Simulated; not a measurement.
# Se4In2Zn, a composed functional: a self-consistent calculation at fixed positions

Program: an electronic-structure code (development build), plane waves with its own PAW datasets. The cell is strained, with displaced atoms. It was generated, and needn't be a real material.

## Input

Lengths are in Å, energies in eV and positions fractional. Keys for the starting density, mixing and convergence are left out.

```yaml
crystal:
  lattice:
    - [-0.149567, 5.81855, -0.047111]
    - [5.677896, -0.149567, -0.112848]
    - [2.876993, 2.881594, -5.8989]
  atoms:
    - { symbol: Se, position: [0.354089, 0.38345, 0.735568] }
    - { symbol: Se, position: [0.600874, 0.099039, 0.261837] }
    - { symbol: Se, position: [0.900254, 0.868369, 0.738513] }
    - { symbol: Se, position: [0.128957, 0.647024, 0.271466] }
    - { symbol: In, position: [0.758414, 0.257686, 0.500923] }
    - { symbol: Zn, position: [0.006231, 0.989045, 0.002873] }
    - { symbol: In, position: [0.500334, 0.494031, 0.005941] }
kpoints:
  mp_grid: { grid: [4, 4, 3], shift: [0.5, 0.5, 0.5] }
magnetization:
  spin_polarized: false
scf:
  occupations: { method: fermi_dirac }
  lower_state_search: "off"
hamiltonian:
  pseudopotentials: { kind: paw }
  xc: { exchange: r2scan, correlation: pbesol }
basis:
  ecutwfc: 500
```

## Result

- Free energy: -36513.7833 eV per cell, -5216.2548 eV per atom (its zero depends on the PAW datasets)
- Energy extrapolated to zero smearing: -36513.7833 eV per cell
- Valence electrons: 102
- k-points at the start of the run: 24
- Spin: not polarised

Electrons near each atom are the smooth valence density's integral over a sphere (radii in Å: Se 1.40, In 1.40, Zn 1.40). The spheres may overlap, only waves up to 11 Å⁻¹ are summed, and the values aren't ionic charges.

| Atom | Electrons |
|---|---|
| Se 1 | 15.10 |
| Se 2 | 15.11 |
| Se 3 | 15.15 |
| Se 4 | 15.15 |
| In 5 | 11.50 |
| Zn 6 | 11.20 |
| In 7 | 11.47 |

Long-wave Fourier components of the smooth valence density, as the integral over the cell of the density times exp(-iG·r), in electrons:

| h k l | d, Å | Re | Im |
|---|---|---|---|
| 0 0 1 | 5.815 | 5.30 | -0.45 |
| 1 0 1 | 5.236 | -0.05 | -4.88 |
| 0 1 1 | 5.178 | 3.01 | 6.18 |
| 1 0 0 | 5.162 | 1.69 | 5.22 |
| 0 1 0 | 5.018 | 1.48 | -6.00 |
| 1 -1 0 | 4.169 | 9.11 | -2.91 |
| 1 1 1 | 3.956 | 8.74 | -1.21 |
| 1 -1 -1 | 3.415 | 27.2 | -47.3 |
| 1 -1 1 | 3.362 | 24.8 | 44.5 |
| 1 1 2 | 3.333 | 25.5 | -46.4 |
| 0 1 2 | 3.261 | -3.18 | -10.4 |
| 1 0 2 | 3.252 | 1.01 | 12.1 |
| 1 1 0 | 3.212 | 23.3 | 44.6 |
| 1 0 -1 | 3.199 | -0.87 | -10.9 |

This state isn't known to be the ground state.
